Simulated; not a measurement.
# Cl6K2TiAl2HgSe4, PBE: a self-consistent calculation at fixed positions

Program: an electronic-structure code (development build), plane waves with its own PAW datasets. The cell is a stack of two films. It was generated, and needn't be a real material.

## Input

Lengths are in Å, energies in eV and positions fractional. Keys for the starting density, mixing and convergence are left out.

```yaml
crystal:
  lattice:
    - [6.745429, 0.034476, -0.036347]
    - [2.93918, 5.637836, -0.09153]
    - [-0.060468, -0.154187, 10.934278]
  atoms:
    - { symbol: Cl, position: [0.620287, 0.973262, 0.128747] }
    - { symbol: Cl, position: [0.312098, 0.209675, 0.403808] }
    - { symbol: Cl, position: [0.334661, 0.690432, 0.386939] }
    - { symbol: Cl, position: [0.647469, 0.549047, 0.155413] }
    - { symbol: Cl, position: [0.794113, 0.716423, 0.408957] }
    - { symbol: Cl, position: [0.118207, 0.059123, 0.158271] }
    - { symbol: K, position: [0.824761, 0.174678, 0.388749] }
    - { symbol: K, position: [0.196061, 0.55682, 0.14026] }
    - { symbol: Ti, position: [0.494291, 0.883271, 0.269598] }
    - { symbol: Al, position: [0.855816, 0.567003, 0.735651] }
    - { symbol: Hg, position: [0.239847, 0.909323, 0.826417] }
    - { symbol: Se, position: [0.880764, 0.34874, 0.906358] }
    - { symbol: Se, position: [0.697222, 0.389451, 0.61068] }
    - { symbol: Se, position: [0.096881, 0.691541, 0.700723] }
    - { symbol: Se, position: [0.523997, 0.996746, 0.80667] }
    - { symbol: Al, position: [0.44636, 0.275774, 0.67352] }
kpoints:
  mp_grid: { grid: [3, 3, 2], shift: [0.5, 0.0, 0.0] }
magnetization:
  spin_polarized: false
scf:
  occupations: { method: fermi_dirac }
  lower_state_search: "off"
hamiltonian:
  pseudopotentials: { kind: paw }
  xc: pbe
basis:
  ecutwfc: 420
```

## Result

- Free energy: -48830.8905 eV per cell, -3051.9307 eV per atom (its zero depends on the PAW datasets)
- Energy extrapolated to zero smearing: -48830.8702 eV per cell
- Valence electrons: 162
- k-points at the start of the run: 10
- Spin: not polarised

Electrons near each atom are the smooth valence density's integral over a sphere (radii in Å: Cl 1.28, K 1.40, Ti 1.40, Al 1.40, Hg 1.40, Se 1.40). The spheres may overlap, only waves up to 11 Å⁻¹ are summed, and the values aren't ionic charges.

| Atom | Electrons |
|---|---|
| Cl 1 | 6.44 |
| Cl 2 | 6.24 |
| Cl 3 | 6.26 |
| Cl 4 | 6.32 |
| Cl 5 | 6.24 |
| Cl 6 | 6.22 |
| K 7 | 7.91 |
| K 8 | 7.82 |
| Ti 9 | 11.57 |
| Al 10 | 2.52 |
| Hg 11 | 18.77 |
| Se 12 | 15.00 |
| Se 13 | 15.28 |
| Se 14 | 15.27 |
| Se 15 | 15.39 |
| Al 16 | 2.23 |

Long-wave Fourier components of the smooth valence density, as its integral over the cell times exp(-iG·r), in electrons:

| h k l | d, Å | Re | Im |
|---|---|---|---|
| 0 0 1 | 10.931 | 2.40 | 18.6 |
| 1 0 0 | 5.965 | -7.38 | 0.06 |
| 0 1 0 | 5.621 | 9.92 | 9.90 |
| 1 1 0 | 5.598 | 6.00 | -25.9 |
| 0 0 2 | 5.465 | -35.8 | 15.1 |
| 1 0 1 | 5.243 | 9.84 | 2.47 |
| 1 0 -1 | 5.229 | 0.90 | -20.9 |
| 0 1 -1 | 5.056 | 11.7 | -0.69 |
| 1 1 -1 | 5.033 | -10.5 | -25.3 |
| 0 1 1 | 4.944 | 12.0 | 0.89 |
| 1 1 1 | 4.934 | -7.38 | -4.18 |
| 1 0 2 | 4.036 | 18.4 | 18.5 |
| 1 0 -2 | 4.024 | 3.83 | 21.1 |
| 0 1 -2 | 3.974 | -25.1 | -53.7 |

This state isn't known to be the ground state.
